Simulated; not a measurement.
# Tm2S4Rb2, PBE: a self-consistent calculation at fixed positions

Program: an electronic-structure code (development build), plane waves with its own PAW datasets. The cell is a known structure type with other elements put in, at an estimated volume. It was generated, and needn't be a real material.

## Input

Lengths are in Å, energies in eV and positions fractional. Keys for the starting density, mixing and convergence are left out.

```yaml
crystal:
  lattice:
    - [8.32731904, 0.0, 0.0]
    - [-2.08182976, 3.60583988, 0.0]
    - [-2.08182976, 1.20194663, 7.40787342]
  atoms:
    - { symbol: Tm, position: [0.25, 0.5, 0.5], spin: 2.0 }
    - { symbol: Tm, position: [0.75, 0.5, 0.5], spin: -2.0 }
    - { symbol: S, position: [0.11685, 0.7663, 0.7011] }
    - { symbol: S, position: [0.61685, 0.7663, 0.7011] }
    - { symbol: S, position: [0.38315, 0.2337, 0.2989] }
    - { symbol: S, position: [0.88315, 0.2337, 0.2989] }
    - { symbol: Rb, position: [0.0, 0.0, 0.0] }
    - { symbol: Rb, position: [0.5, 0.0, 0.0] }
kpoints:
  mp_grid: { grid: [3, 5, 3], shift: [0.0, 0.5, 0.0] }
magnetization:
  spin_polarized: true
  magnetic_field: -4.14
scf:
  occupations: { method: fermi_dirac, width: 0.0584 }
hamiltonian:
  pseudopotentials: { kind: paw }
  xc: pbe
basis:
  ecutwfc: 420
```

## Result

- Free energy: -35979.2675 eV per cell, -4497.4084 eV per atom (its zero depends on the PAW datasets)
- Energy extrapolated to zero smearing: -35979.2282 eV per cell
- Valence electrons: 88
- k-points at the start of the run: 23
- Spin: collinear
- Total spin moment of the cell: about 0.0 μB

Electrons near each atom are the smooth valence density's integral over a sphere (radii in Å: Tm 1.40, S 1.32, Rb 1.40). The spheres may overlap, only waves up to 11 Å⁻¹ are summed, and the values aren't ionic charges. The spin moments are the program's own, from other spheres that don't overlap.

| Atom | Electrons | Spin moment, μB |
|---|---|---|
| Tm 1 | 20.67 | 1.65 |
| Tm 2 | 20.67 | -1.65 |
| S 3 | 5.31 | 0.03 |
| S 4 | 5.31 | -0.03 |
| S 5 | 5.31 | 0.03 |
| S 6 | 5.31 | -0.03 |
| Rb 7 | 7.50 | 0.00 |
| Rb 8 | 7.50 | 0.00 |

Long-wave Fourier components of the smooth valence density, as its integral over the cell times exp(-iG·r), in electrons:

| h k l | d, Å | Re | Im |
|---|---|---|---|
| 0 0 1 | 7.408 | -33.5 | 0.00 |
| 0 0 2 | 3.704 | 33.4 | 0.00 |
| 0 1 0 | 3.559 | -22.5 | 0.00 |
| 2 -1 -1 | 3.559 | -22.5 | 0.00 |
| 2 0 0 | 3.559 | -22.5 | 0.00 |
| 0 1 1 | 3.430 | 30.4 | 0.00 |
| 2 -1 0 | 3.430 | 30.4 | 0.00 |
| 2 0 -1 | 3.430 | 30.4 | 0.00 |
| 0 1 -1 | 3.025 | 49.9 | 0.00 |
| 2 -1 -2 | 3.025 | 49.9 | 0.00 |
| 2 0 1 | 3.025 | 49.9 | 0.00 |
| 2 -1 1 | 2.800 | -17.9 | 0.00 |
| 0 1 2 | 2.800 | -17.9 | 0.00 |
| 2 0 -2 | 2.800 | -17.9 | 0.00 |

This state isn't known to be the ground state. An open f shell has many self-consistent states, and a run often ends in a higher one.
